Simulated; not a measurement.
# SmP, PBE: a self-consistent calculation at fixed positions

Program: an electronic-structure code (development build), plane waves with its own PAW datasets. The cell matches entry 9008718 of the Crystallography Open Database, at 0.974 times its volume per atom.

## Input

Lengths are in Å, energies in eV and positions fractional. Keys for the starting density, mixing and convergence are left out.

```yaml
crystal:
  lattice:
    - [0.0, 2.854413, 2.854413]
    - [2.854413, 0.0, 2.854413]
    - [2.854413, 2.854413, 0.0]
  atoms:
    - { symbol: Sm, position: [0.0, 0.0, 0.0] }
    - { symbol: P, position: [0.5, 0.5, 0.5] }
kpoints:
  mp_grid: { grid: [6, 6, 6], shift: [0.0, 0.0, 0.0] }
magnetization:
  spin_polarized: false
scf:
  occupations: { method: fermi_dirac }
  lower_state_search: "off"
hamiltonian:
  pseudopotentials: { kind: paw }
  xc: pbe
basis:
  ecutwfc: 420
```

## Result

- Free energy: -8998.7105 eV per cell, -4499.3553 eV per atom (its zero depends on the PAW datasets)
- Energy extrapolated to zero smearing: -8998.3227 eV per cell
- Valence electrons: 21
- k-points at the start of the run: 16
- Spin: not polarised

Electrons near each atom are the smooth valence density's integral over a sphere (radii in Å: Sm 1.40, P 1.39). The spheres may overlap, only waves up to 11 Å⁻¹ are summed, and the values aren't ionic charges.

| Atom | Electrons |
|---|---|
| Sm 1 | 13.71 |
| P 2 | 4.60 |

Long-wave Fourier components of the smooth valence density, as its integral over the cell times exp(-iG·r), in electrons:

| h k l | d, Å | Re | Im |
|---|---|---|---|
| 0 0 1 | 3.296 | 7.19 | 0.00 |
| 0 1 0 | 3.296 | 7.19 | 0.00 |
| 1 0 0 | 3.296 | 7.19 | 0.00 |
| 1 1 1 | 3.296 | 7.19 | 0.00 |
| 0 1 1 | 2.854 | 9.82 | 0.00 |
| 1 0 1 | 2.854 | 9.82 | 0.00 |
| 1 1 0 | 2.854 | 9.82 | 0.00 |
| 0 1 -1 | 2.018 | 5.46 | 0.00 |
| 1 0 -1 | 2.018 | 5.46 | 0.00 |
| 1 1 2 | 2.018 | 5.46 | 0.00 |
| 1 2 1 | 2.018 | 5.46 | 0.00 |
| 1 -1 0 | 2.018 | 5.46 | 0.00 |
| 2 1 1 | 2.018 | 5.46 | 0.00 |
| 0 1 2 | 1.721 | 3.81 | 0.00 |

This state isn't known to be the ground state.
